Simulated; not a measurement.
# Ba3Zn2In4, r2SCAN: a self-consistent calculation at fixed positions

Program: an electronic-structure code (development build), plane waves with its own PAW datasets. The cell is a crystal's, with a point defect. It was generated, and needn't be a real material.

## Input

Lengths are in Å, energies in eV and positions fractional. Keys for the starting density, mixing and convergence are left out.

```yaml
crystal:
  lattice:
    - [-0.002788, -0.010139, 6.489992]
    - [6.859641, -0.000998, -0.00295]
    - [3.430246, 6.655935, -3.256878]
  atoms:
    - { symbol: Ba, position: [0.353574, 0.828068, 0.711047] }
    - { symbol: Ba, position: [0.145836, 0.545332, 0.281596] }
    - { symbol: Ba, position: [0.866158, 0.4495, 0.722747] }
    - { symbol: Zn, position: [0.232624, 0.012055, 0.987599] }
    - { symbol: Zn, position: [0.767152, 0.017398, 0.998006] }
    - { symbol: In, position: [0.090602, 0.087103, 0.218472] }
    - { symbol: In, position: [0.886207, 0.901928, 0.768273] }
    - { symbol: In, position: [0.402139, 0.287441, 0.797417] }
    - { symbol: In, position: [0.61924, 0.721393, 0.199196] }
kpoints:
  mp_grid: { grid: [3, 3, 3], shift: [0.5, 0.5, 0.5] }
magnetization:
  spin_polarized: false
scf:
  occupations: { method: fermi_dirac }
  lower_state_search: "off"
hamiltonian:
  pseudopotentials: { kind: paw }
  xc: r2scan
basis:
  ecutwfc: 500
```

## Result

- Free energy: -46991.8828 eV per cell, -5221.3203 eV per atom (its zero depends on the PAW datasets)
- Energy extrapolated to zero smearing: -46991.7504 eV per cell
- Valence electrons: 106
- k-points at the start of the run: 14
- Spin: not polarised

Electrons near each atom are the smooth valence density's integral over a sphere (radii in Å: Ba 1.40, Zn 1.40, In 1.40). The spheres may overlap, only waves up to 11 Å⁻¹ are summed, and the values aren't ionic charges.

| Atom | Electrons |
|---|---|
| Ba 1 | 7.42 |
| Ba 2 | 7.41 |
| Ba 3 | 7.44 |
| Zn 4 | 11.53 |
| Zn 5 | 11.69 |
| In 6 | 11.63 |
| In 7 | 11.58 |
| In 8 | 11.69 |
| In 9 | 11.58 |

Long-wave Fourier components of the smooth valence density, as its integral over the cell times exp(-iG·r), in electrons:

| h k l | d, Å | Re | Im |
|---|---|---|---|
| 0 0 1 | 6.651 | 27.9 | 8.70 |
| 0 1 0 | 6.098 | 25.3 | 4.94 |
| 0 1 1 | 6.096 | 31.7 | -0.28 |
| 1 0 -1 | 5.840 | 3.70 | 7.19 |
| 1 0 0 | 5.826 | 7.63 | -3.53 |
| 1 -1 -1 | 4.716 | -4.04 | 6.16 |
| 1 1 0 | 4.712 | -1.91 | -4.01 |
| 1 -1 -2 | 3.851 | -21.1 | -1.30 |
| 1 1 -1 | 3.850 | 19.4 | -1.24 |
| 1 -1 0 | 3.844 | 21.0 | 1.46 |
| 1 1 1 | 3.841 | -17.2 | 1.66 |
| 0 1 -1 | 3.724 | 15.2 | -5.14 |
| 0 1 2 | 3.723 | 22.2 | -6.77 |
| 1 0 -2 | 3.667 | -8.50 | 1.66 |

This state isn't known to be the ground state.
